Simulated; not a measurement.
# Rb3, a composed functional: a self-consistent calculation at fixed positions

Program: an electronic-structure code (development build), plane waves with its own PAW datasets. The cell is a slab in vacuum. It was generated, and needn't be a real material.

## Input

Lengths are in Å, energies in eV and positions fractional. Keys for the starting density, mixing and convergence are left out.

```yaml
crystal:
  lattice:
    - [5.053383, 0.0, 0.0]
    - [-1.74941, -4.566554, 0.0]
    - [0.0, 0.0, 22.065654]
  atoms:
    - { symbol: Rb, position: [0.798528, 0.557747, 0.120592] }
    - { symbol: Rb, position: [0.26284, 0.173354, 0.28773] }
    - { symbol: Rb, position: [0.6037, 0.553209, 0.450625] }
kpoints:
  mp_grid: { grid: [4, 4, 1], shift: [0.5, 0.0, 0.0] }
magnetization:
  spin_polarized: false
scf:
  occupations: { method: fermi_dirac }
  lower_state_search: "off"
hamiltonian:
  pseudopotentials: { kind: paw }
  xc: { exchange: r2scan, correlation: pbe }
basis:
  ecutwfc: 500
```

## Result

- Free energy: -9832.4702 eV per cell, -3277.4901 eV per atom (its zero depends on the PAW datasets)
- Energy extrapolated to zero smearing: -9832.4271 eV per cell
- Valence electrons: 27
- k-points at the start of the run: 8
- Spin: not polarised

Electrons near each atom are the smooth valence density's integral over a sphere (radii in Å: Rb 1.40). The spheres may overlap, only waves up to 11 Å⁻¹ are summed, and the values aren't ionic charges.

| Atom | Electrons |
|---|---|
| Rb 1 | 7.45 |
| Rb 2 | 7.46 |
| Rb 3 | 7.45 |

Long-wave Fourier components of the smooth valence density, as its integral over the cell times exp(-iG·r), in electrons:

| h k l | d, Å | Re | Im |
|---|---|---|---|
| 0 0 1 | 22.066 | -4.07 | -17.3 |
| 0 0 2 | 11.033 | -0.23 | 0.35 |
| 0 0 3 | 7.355 | -4.53 | -6.19 |
| 0 0 4 | 5.516 | -0.72 | 0.32 |
| 1 0 0 | 4.719 | -3.50 | 3.40 |
| 1 0 1 | 4.615 | 5.17 | 2.80 |
| 1 0 -1 | 4.615 | 6.74 | 1.40 |
| 0 1 0 | 4.567 | -8.41 | -1.23 |
| 0 1 1 | 4.472 | -2.41 | 3.72 |
| 0 1 -1 | 4.472 | 3.72 | -1.88 |
| 0 0 5 | 4.413 | -10.3 | -4.56 |
| 1 0 2 | 4.339 | 2.90 | 3.70 |
| 1 0 -2 | 4.339 | -9.35 | 12.9 |
| 0 1 2 | 4.219 | -3.80 | 9.53 |

This state isn't known to be the ground state.
